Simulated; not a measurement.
# As8Pr4Ag4, PBE: a self-consistent calculation at fixed positions

Program: an electronic-structure code (development build), plane waves with its own PAW datasets. The cell is a slab in vacuum. It was generated, and needn't be a real material.

## Input

Lengths are in Å, energies in eV and positions fractional. Keys for the starting density, mixing and convergence are left out.

```yaml
crystal:
  lattice:
    - [4.093079, 0.0, 0.0]
    - [-0.397798, -21.092479, 0.0]
    - [0.0, 0.0, 14.049558]
  atoms:
    - { symbol: As, position: [0.249942, 0.007302, 0.056002] }
    - { symbol: As, position: [0.709506, 0.493447, 0.204251] }
    - { symbol: As, position: [0.233116, 0.509075, 0.092761] }
    - { symbol: As, position: [0.732531, 0.992659, 0.230593] }
    - { symbol: Pr, position: [0.190446, 0.116559, 0.215718] }
    - { symbol: Pr, position: [0.7474, 0.383386, 0.066816] }
    - { symbol: Pr, position: [0.252197, 0.613512, 0.22962] }
    - { symbol: Pr, position: [0.741523, 0.880198, 0.076558] }
    - { symbol: Ag, position: [0.243985, 0.250584, 0.063885] }
    - { symbol: Ag, position: [0.740193, 0.243111, 0.220245] }
    - { symbol: Ag, position: [0.249308, 0.742259, 0.078702] }
    - { symbol: Ag, position: [0.741996, 0.74179, 0.222302] }
    - { symbol: As, position: [0.238994, 0.337905, 0.216823] }
    - { symbol: As, position: [0.773638, 0.166877, 0.057846] }
    - { symbol: As, position: [0.242673, 0.832888, 0.230784] }
    - { symbol: As, position: [0.743261, 0.666097, 0.073235] }
kpoints:
  mp_grid: { grid: [5, 1, 1], shift: [0.5, 0.0, 0.0] }
magnetization:
  spin_polarized: false
scf:
  occupations: { method: fermi_dirac }
  lower_state_search: "off"
hamiltonian:
  pseudopotentials: { kind: paw }
  xc: pbe
basis:
  ecutwfc: 420
```

## Result

- Free energy: -96946.7316 eV per cell, -6059.1707 eV per atom (its zero depends on the PAW datasets)
- Energy extrapolated to zero smearing: -96945.6324 eV per cell
- Valence electrons: 248
- k-points at the start of the run: 3
- Spin: not polarised

Electrons near each atom are the smooth valence density's integral over a sphere (radii in Å: As 1.40, Pr 1.40, Ag 1.40). The spheres may overlap, only waves up to 11 Å⁻¹ are summed, and the values aren't ionic charges.

| Atom | Electrons |
|---|---|
| As 1 | 13.65 |
| As 2 | 13.94 |
| As 3 | 13.94 |
| As 4 | 13.68 |
| Pr 5 | 10.33 |
| Pr 6 | 10.38 |
| Pr 7 | 10.39 |
| Pr 8 | 10.33 |
| Ag 9 | 18.02 |
| Ag 10 | 17.97 |
| Ag 11 | 18.09 |
| Ag 12 | 18.05 |
| As 13 | 13.83 |
| As 14 | 13.86 |
| As 15 | 13.81 |
| As 16 | 13.94 |

Long-wave Fourier components of the smooth valence density, as its integral over the cell times exp(-iG·r), in electrons:

| h k l | d, Å | Re | Im |
|---|---|---|---|
| 0 1 0 | 21.093 | -1.87 | 0.41 |
| 0 0 1 | 14.050 | 130 | -170 |
| 0 1 1 | 11.693 | 2.04 | 0.58 |
| 0 1 -1 | 11.693 | -5.71 | -7.30 |
| 0 2 0 | 10.546 | -38.7 | -5.13 |
| 0 2 1 | 8.434 | -21.0 | 19.2 |
| 0 2 -1 | 8.434 | -20.6 | -32.4 |
| 0 3 0 | 7.031 | 2.28 | -0.23 |
| 0 0 2 | 7.025 | -34.4 | -126 |
| 0 1 2 | 6.665 | 4.39 | 2.72 |
| 0 1 -2 | 6.665 | 2.71 | -15.6 |
| 0 3 1 | 6.287 | 0.62 | 0.36 |
| 0 3 -1 | 6.287 | 2.48 | -0.74 |
| 0 2 2 | 5.846 | -0.63 | 9.87 |

This state isn't known to be the ground state.
